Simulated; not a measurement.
# Ge4Se4, r2SCAN: a self-consistent calculation at fixed positions

Program: an electronic-structure code (development build), plane waves with its own PAW datasets. The cell is a known structure type with other elements put in, at an estimated volume, with no exact symmetry. It was generated, and needn't be a real material.

## Input

Lengths are in Å, energies in eV and positions fractional. Keys for the starting density, mixing and convergence are left out.

```yaml
crystal:
  lattice:
    - [10.63381361, -0.17515854, 0.15099592]
    - [-0.06118822, 3.68776449, -0.11101061]
    - [0.0621659, -0.13083389, 4.50780747]
  atoms:
    - { symbol: Ge, position: [0.376989, 0.248025, 0.176738] }
    - { symbol: Ge, position: [0.123193, 0.768194, 0.677865] }
    - { symbol: Ge, position: [0.867839, 0.263176, 0.318371] }
    - { symbol: Ge, position: [0.623514, 0.727936, 0.85121] }
    - { symbol: Se, position: [0.145205, 0.261805, 0.122557] }
    - { symbol: Se, position: [0.366034, 0.741677, 0.599329] }
    - { symbol: Se, position: [0.642828, 0.257208, 0.401412] }
    - { symbol: Se, position: [0.862368, 0.741533, 0.891666] }
kpoints:
  mp_grid: { grid: [2, 5, 4], shift: [0.5, 0.0, 0.5] }
magnetization:
  spin_polarized: false
scf:
  occupations: { method: fermi_dirac }
  lower_state_search: "off"
hamiltonian:
  pseudopotentials: { kind: paw }
  xc: r2scan
basis:
  ecutwfc: 500
```

## Result

- Free energy: -39124.5393 eV per cell, -4890.5674 eV per atom (its zero depends on the PAW datasets)
- Energy extrapolated to zero smearing: -39124.5226 eV per cell
- Valence electrons: 120
- k-points at the start of the run: 20
- Spin: not polarised

Electrons near each atom are the smooth valence density's integral over a sphere (radii in Å: Ge 1.40, Se 1.40). The spheres may overlap, only waves up to 11 Å⁻¹ are summed, and the values aren't ionic charges.

| Atom | Electrons |
|---|---|
| Ge 1 | 12.69 |
| Ge 2 | 12.58 |
| Ge 3 | 12.73 |
| Ge 4 | 12.60 |
| Se 5 | 15.09 |
| Se 6 | 15.07 |
| Se 7 | 15.11 |
| Se 8 | 15.09 |

Long-wave Fourier components of the smooth valence density, as the integral over the cell of the density times exp(-iG·r), in electrons:

| h k l | d, Å | Re | Im |
|---|---|---|---|
| 1 0 0 | 10.627 | -0.98 | 0.64 |
| 2 0 0 | 5.313 | -10.6 | 0.51 |
| 0 0 1 | 4.501 | 0.37 | -2.04 |
| 1 0 1 | 4.184 | 10.2 | 1.53 |
| 1 0 -1 | 4.105 | 11.2 | 0.54 |
| 0 1 0 | 3.682 | -3.74 | -0.16 |
| 3 0 0 | 3.542 | -1.85 | -1.57 |
| 1 -1 0 | 3.514 | 0.83 | -2.72 |
| 2 0 1 | 3.480 | 7.34 | 2.00 |
| 1 1 0 | 3.445 | 1.09 | -1.85 |
| 2 0 -1 | 3.390 | -6.99 | -3.15 |
| 2 -1 0 | 3.072 | 5.18 | -3.57 |
| 2 1 0 | 2.982 | -3.83 | 2.87 |
| 0 1 -1 | 2.935 | 58.8 | 1.18 |

This state isn't known to be the ground state.
